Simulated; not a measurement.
# MnSbO4, a composed functional: a self-consistent calculation at fixed positions

Program: an electronic-structure code (development build), plane waves with its own PAW datasets. The cell is a known structure type with other elements put in, then strained and with its atoms displaced. It was generated, and needn't be a real material.

## Input

Lengths are in Å, energies in eV and positions fractional. Keys for the starting density, mixing and convergence are left out.

```yaml
crystal:
  lattice:
    - [-2.52788, 2.525413, 3.285204]
    - [2.511735, -2.441533, 3.211391]
    - [2.592903, 2.506556, -3.223305]
  atoms:
    - { symbol: Mn, position: [0.995865, 0.00025, 0.053798], spin: 4.5 }
    - { symbol: Sb, position: [0.257454, 0.77392, 0.493526] }
    - { symbol: O, position: [0.399439, 0.337824, 0.542656] }
    - { symbol: O, position: [0.637805, 0.14275, 0.067055] }
    - { symbol: O, position: [0.906932, 0.939259, 0.549672] }
    - { symbol: O, position: [0.149577, 0.588364, 0.927706] }
kpoints:
  mp_grid: { grid: [5, 5, 5], shift: [0, 0, 0] }
magnetization:
  spin_polarized: true
scf:
  occupations: { method: cold, width: 0.0754 }
hamiltonian:
  pseudopotentials: { kind: paw }
  xc:
    exchange: pbe
    correlation: pbe
    exx: { coeff: 0.433, omega: 0.204 }
basis:
  ecutwfc: 420
```

## Result

- Free energy: -12649.2199 eV per cell, -2108.2033 eV per atom (its zero depends on the PAW datasets)
- Energy extrapolated to zero smearing: -12649.2199 eV per cell
- Valence electrons: 54
- k-points at the start of the run: 63
- Spin: collinear
- Total spin moment of the cell: about 4.0 μB

Electrons near each atom are the smooth valence density's integral over a sphere (radii in Å: Mn 1.40, Sb 1.40, O 0.95). The spheres may overlap, only waves up to 11 Å⁻¹ are summed, and the values aren't ionic charges. The spin moments are the program's own, from other spheres that don't overlap.

| Atom | Electrons | Spin moment, μB |
|---|---|---|
| Mn 1 | 14.41 | 3.54 |
| Sb 2 | 12.89 | -0.01 |
| O 3 | 5.53 | -0.17 |
| O 4 | 5.55 | -0.10 |
| O 5 | 5.60 | -0.02 |
| O 6 | 5.45 | 0.17 |

Long-wave Fourier components of the smooth valence density, as its integral over the cell times exp(-iG·r), in electrons:

| h k l | d, Å | Re | Im |
|---|---|---|---|
| 1 0 0 | 4.026 | 11.0 | -10.6 |
| 1 0 -1 | 4.023 | 7.96 | 11.6 |
| 0 1 0 | 4.003 | 14.2 | 6.49 |
| 0 1 -1 | 3.929 | 8.17 | -2.67 |
| 0 0 1 | 3.629 | 0.24 | -1.23 |
| 1 -1 0 | 3.537 | 1.41 | 0.07 |
| 1 1 -1 | 3.248 | 1.85 | 5.92 |
| 1 -1 -1 | 2.552 | 2.50 | 3.57 |
| 1 -1 1 | 2.515 | 1.61 | 2.33 |
| 1 1 0 | 2.438 | 18.5 | 13.1 |
| 2 0 -1 | 2.418 | 13.4 | -11.4 |
| 1 1 -2 | 2.403 | 12.0 | 16.0 |
| 0 2 -1 | 2.367 | 16.5 | -12.7 |
| 0 1 1 | 2.172 | 3.74 | -10.0 |

This state isn't known to be the ground state.
